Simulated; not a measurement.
# Ru2LuSi2, r2SCAN: a self-consistent calculation at fixed positions

Program: an electronic-structure code (development build), plane waves with its own PAW datasets. The cell is a known structure type with other elements put in, at an estimated volume. It was generated, and needn't be a real material.

## Input

Lengths are in Å, energies in eV and positions fractional. Keys for the starting density, mixing and convergence are left out.

```yaml
crystal:
  lattice:
    - [0.0, 4.125893, 0.0]
    - [4.125893, 0.0, 0.0]
    - [2.062947, 2.062947, -4.793896]
  atoms:
    - { symbol: Ru, position: [0.75, 0.25, 0.5] }
    - { symbol: Ru, position: [0.25, 0.75, 0.5] }
    - { symbol: Lu, position: [0.0, 0.0, 0.0] }
    - { symbol: Si, position: [0.375, 0.375, 0.25] }
    - { symbol: Si, position: [0.625, 0.625, 0.75] }
kpoints:
  mp_grid: { grid: [5, 5, 4], shift: [0.5, 0.5, 0.5] }
magnetization:
  spin_polarized: false
scf:
  occupations: { method: gaussian, width: 0.0106 }
  lower_state_search: "off"
hamiltonian:
  pseudopotentials: { kind: paw }
  xc: r2scan
basis:
  ecutwfc: 500
```

## Result

- Free energy: -27807.8299 eV per cell, -5561.5660 eV per atom (its zero depends on the PAW datasets)
- Energy extrapolated to zero smearing: -27807.8297 eV per cell
- Valence electrons: 65
- k-points at the start of the run: 30
- Spin: not polarised

Electrons near each atom are the smooth valence density's integral over a sphere (radii in Å: Ru 1.40, Lu 1.40, Si 1.40). The spheres may overlap, only waves up to 11 Å⁻¹ are summed, and the values aren't ionic charges.

| Atom | Electrons |
|---|---|
| Ru 1 | 15.51 |
| Ru 2 | 15.51 |
| Lu 3 | 22.77 |
| Si 4 | 4.03 |
| Si 5 | 4.03 |

Long-wave Fourier components of the smooth valence density, as its integral over the cell times exp(-iG·r), in electrons:

| h k l | d, Å | Re | Im |
|---|---|---|---|
| 0 0 1 | 4.794 | -5.11 | 0.00 |
| 0 1 0 | 3.790 | 16.7 | 0.00 |
| 1 0 0 | 3.790 | 16.7 | 0.00 |
| 0 1 1 | 3.790 | 16.7 | 0.00 |
| 1 0 1 | 3.790 | 16.7 | 0.00 |
| 0 1 2 | 2.527 | 16.2 | 0.00 |
| 0 1 -1 | 2.527 | 16.2 | 0.00 |
| 1 0 2 | 2.527 | 16.2 | 0.00 |
| 1 0 -1 | 2.527 | 16.2 | 0.00 |
| 1 1 0 | 2.492 | 31.0 | 0.00 |
| 1 1 2 | 2.492 | 31.0 | 0.00 |
| 1 -1 1 | 2.492 | 31.0 | 0.00 |
| 1 -1 -1 | 2.492 | 31.0 | 0.00 |
| 0 0 2 | 2.397 | 28.8 | 0.00 |

This state isn't known to be the ground state.
